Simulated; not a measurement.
# Cr4Cl4Nb4, r2SCAN: a self-consistent calculation at fixed positions

Program: an electronic-structure code (development build), plane waves with its own PAW datasets. The cell is a known structure type with other elements put in, then strained and with its atoms displaced. It was generated, and needn't be a real material.

## Input

Lengths are in Å, energies in eV and positions fractional. Keys for the starting density, mixing and convergence are left out.

```yaml
crystal:
  lattice:
    - [5.854888, 0.034703, 0.044356]
    - [0.035143, 6.068199, -0.030649]
    - [-1.040879, -0.037561, 5.929463]
  atoms:
    - { symbol: Cr, position: [0.06015, 0.333597, 0.339235] }
    - { symbol: Cr, position: [0.956518, 0.825874, 0.17277] }
    - { symbol: Cr, position: [0.94658, 0.66511, 0.649199] }
    - { symbol: Cr, position: [0.064153, 0.184776, 0.845301] }
    - { symbol: Cl, position: [0.45288, 0.766119, 0.486667] }
    - { symbol: Cl, position: [0.558571, 0.266227, 0.023942] }
    - { symbol: Cl, position: [0.556886, 0.244292, 0.53002] }
    - { symbol: Cl, position: [0.442327, 0.74845, 0.978051] }
    - { symbol: Nb, position: [0.305056, 0.043153, 0.218103] }
    - { symbol: Nb, position: [0.715627, 0.539362, 0.278544] }
    - { symbol: Nb, position: [0.701631, 0.942158, 0.781746] }
    - { symbol: Nb, position: [0.292273, 0.460727, 0.718148] }
kpoints:
  mp_grid: { grid: [3, 3, 3], shift: [0.5, 0.5, 0.0] }
magnetization:
  spin_polarized: false
scf:
  occupations: { method: fermi_dirac }
  lower_state_search: "off"
hamiltonian:
  pseudopotentials: { kind: paw }
  xc: r2scan
basis:
  ecutwfc: 500
```

## Result

- Free energy: -36108.5448 eV per cell, -3009.0454 eV per atom (its zero depends on the PAW datasets)
- Energy extrapolated to zero smearing: -36108.3097 eV per cell
- Valence electrons: 136
- k-points at the start of the run: 14
- Spin: not polarised

Electrons near each atom are the smooth valence density's integral over a sphere (radii in Å: Cr 1.40, Cl 1.28, Nb 1.40). The spheres may overlap, only waves up to 11 Å⁻¹ are summed, and the values aren't ionic charges.

| Atom | Electrons |
|---|---|
| Cr 1 | 13.52 |
| Cr 2 | 13.40 |
| Cr 3 | 13.57 |
| Cr 4 | 13.37 |
| Cl 5 | 6.57 |
| Cl 6 | 6.55 |
| Cl 7 | 6.52 |
| Cl 8 | 6.56 |
| Nb 9 | 11.74 |
| Nb 10 | 11.79 |
| Nb 11 | 11.70 |
| Nb 12 | 11.82 |

Long-wave Fourier components of the smooth valence density, as its integral over the cell times exp(-iG·r), in electrons:

| h k l | d, Å | Re | Im |
|---|---|---|---|
| 0 1 0 | 6.068 | -2.24 | 0.55 |
| 0 0 1 | 5.937 | -0.96 | -0.75 |
| 1 0 0 | 5.774 | 13.5 | -1.39 |
| 1 0 -1 | 4.531 | -1.61 | 0.73 |
| 0 1 -1 | 4.266 | 17.0 | -0.66 |
| 0 1 1 | 4.222 | 17.0 | -2.39 |
| 1 1 0 | 4.204 | -19.8 | -0.55 |
| 1 -1 0 | 4.162 | 13.7 | -0.76 |
| 1 0 1 | 3.834 | -0.82 | -2.84 |
| 1 1 -1 | 3.658 | 32.0 | -0.73 |
| 1 -1 -1 | 3.603 | 34.8 | -0.10 |
| 1 -1 1 | 3.242 | -14.9 | 1.50 |
| 1 1 1 | 3.241 | -10.8 | -2.87 |
| 0 2 0 | 3.034 | -11.8 | 2.88 |

This state isn't known to be the ground state.
